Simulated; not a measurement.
# Sr8Ag8As8, a composed functional: a self-consistent calculation at fixed positions

Program: an electronic-structure code (development build), plane waves with its own PAW datasets. The cell is a slab in vacuum. It was generated, and needn't be a real material.

## Input

Lengths are in Å, energies in eV and positions fractional. Keys for the starting density, mixing and convergence are left out.

```yaml
crystal:
  lattice:
    - [4.578684, 0.0, 0.0]
    - [-0.385619, 8.496451, 0.0]
    - [0.0, 0.0, 31.85376846]
  atoms:
    - { symbol: Sr, position: [0.71466, 0.960854, 0.31660731] }
    - { symbol: Sr, position: [0.296151, 0.013047, 0.44432881] }
    - { symbol: Sr, position: [0.7708, 0.013369, 0.56098033] }
    - { symbol: Sr, position: [0.287656, 0.987412, 0.69318961] }
    - { symbol: Sr, position: [0.689955, 0.459859, 0.31575021] }
    - { symbol: Sr, position: [0.243798, 0.511424, 0.44094022] }
    - { symbol: Sr, position: [0.756594, 0.484577, 0.56456146] }
    - { symbol: Sr, position: [0.22551, 0.509846, 0.69177195] }
    - { symbol: Ag, position: [0.225029, 0.714575, 0.34766434] }
    - { symbol: Ag, position: [0.837212, 0.751068, 0.46392834] }
    - { symbol: Ag, position: [0.304699, 0.707025, 0.60155806] }
    - { symbol: Ag, position: [0.861966, 0.722549, 0.73212057] }
    - { symbol: Ag, position: [0.247392, 0.283481, 0.27085531] }
    - { symbol: Ag, position: [0.796479, 0.274121, 0.39717458] }
    - { symbol: Ag, position: [0.285339, 0.215507, 0.51592782] }
    - { symbol: Ag, position: [0.840227, 0.240596, 0.6400885] }
    - { symbol: As, position: [0.244637, 0.229131, 0.34832727] }
    - { symbol: As, position: [0.78211, 0.249237, 0.47574817] }
    - { symbol: As, position: [0.279825, 0.209693, 0.59816379] }
    - { symbol: As, position: [0.801311, 0.222992, 0.73315559] }
    - { symbol: As, position: [0.278362, 0.755259, 0.26684441] }
    - { symbol: As, position: [0.85924, 0.746418, 0.40087919] }
    - { symbol: As, position: [0.265256, 0.724831, 0.51763714] }
    - { symbol: As, position: [0.783996, 0.764937, 0.64370212] }
kpoints:
  mp_grid: { grid: [4, 2, 1], shift: [0.0, 0.0, 0.0] }
magnetization:
  spin_polarized: false
scf:
  occupations: { method: gaussian, width: 0.2865 }
  lower_state_search: "off"
hamiltonian:
  pseudopotentials: { kind: paw }
  xc: { exchange: rpbe, correlation: lyp }
efield:
  axis: 3
  dipole_correction: true
basis:
  ecutwfc: 420
```

## Result

- Free energy: -128070.7798 eV per cell, -5336.2825 eV per atom (its zero depends on the PAW datasets)
- Energy extrapolated to zero smearing: -128070.6295 eV per cell
- Valence electrons: 352
- k-points at the start of the run: 6
- Spin: not polarised

Electrons near each atom are the smooth valence density's integral over a sphere (radii in Å: Sr 1.40, Ag 1.40, As 1.40). The spheres may overlap, only waves up to 11 Å⁻¹ are summed, and the values aren't ionic charges.

| Atom | Electrons |
|---|---|
| Sr 1 | 8.01 |
| Sr 2 | 8.07 |
| Sr 3 | 8.05 |
| Sr 4 | 7.99 |
| Sr 5 | 8.06 |
| Sr 6 | 8.10 |
| Sr 7 | 8.01 |
| Sr 8 | 8.00 |
| Ag 9 | 18.20 |
| Ag 10 | 18.63 |
| Ag 11 | 18.12 |
| Ag 12 | 17.99 |
| Ag 13 | 18.02 |
| Ag 14 | 18.15 |
| Ag 15 | 18.22 |
| Ag 16 | 18.12 |
| As 17 | 14.13 |
| As 18 | 14.21 |
| As 19 | 14.19 |
| As 20 | 13.77 |
| As 21 | 13.82 |
| As 22 | 14.87 |
| As 23 | 14.07 |
| As 24 | 14.03 |

Long-wave Fourier components of the smooth valence density, as its integral over the cell times exp(-iG·r), in electrons:

| h k l | d, Å | Re | Im |
|---|---|---|---|
| 0 0 1 | 31.854 | -222 | -3.42 |
| 0 0 2 | 15.927 | 1.15 | 5.83 |
| 0 0 3 | 10.618 | 63.4 | -3.89 |
| 0 1 0 | 8.496 | -6.13 | -0.20 |
| 0 1 1 | 8.209 | -2.59 | 9.47 |
| 0 1 -1 | 8.209 | 5.94 | -5.22 |
| 0 0 4 | 7.963 | 5.28 | -0.14 |
| 0 1 2 | 7.497 | 3.64 | -11.1 |
| 0 1 -2 | 7.497 | 6.67 | 2.22 |
| 0 1 3 | 6.634 | 4.65 | 4.27 |
| 0 1 -3 | 6.634 | -16.0 | 2.29 |
| 0 0 5 | 6.371 | -29.2 | -3.29 |
| 0 1 4 | 5.810 | -6.57 | 0.49 |
| 0 1 -4 | 5.810 | 12.1 | -3.10 |

This state isn't known to be the ground state.
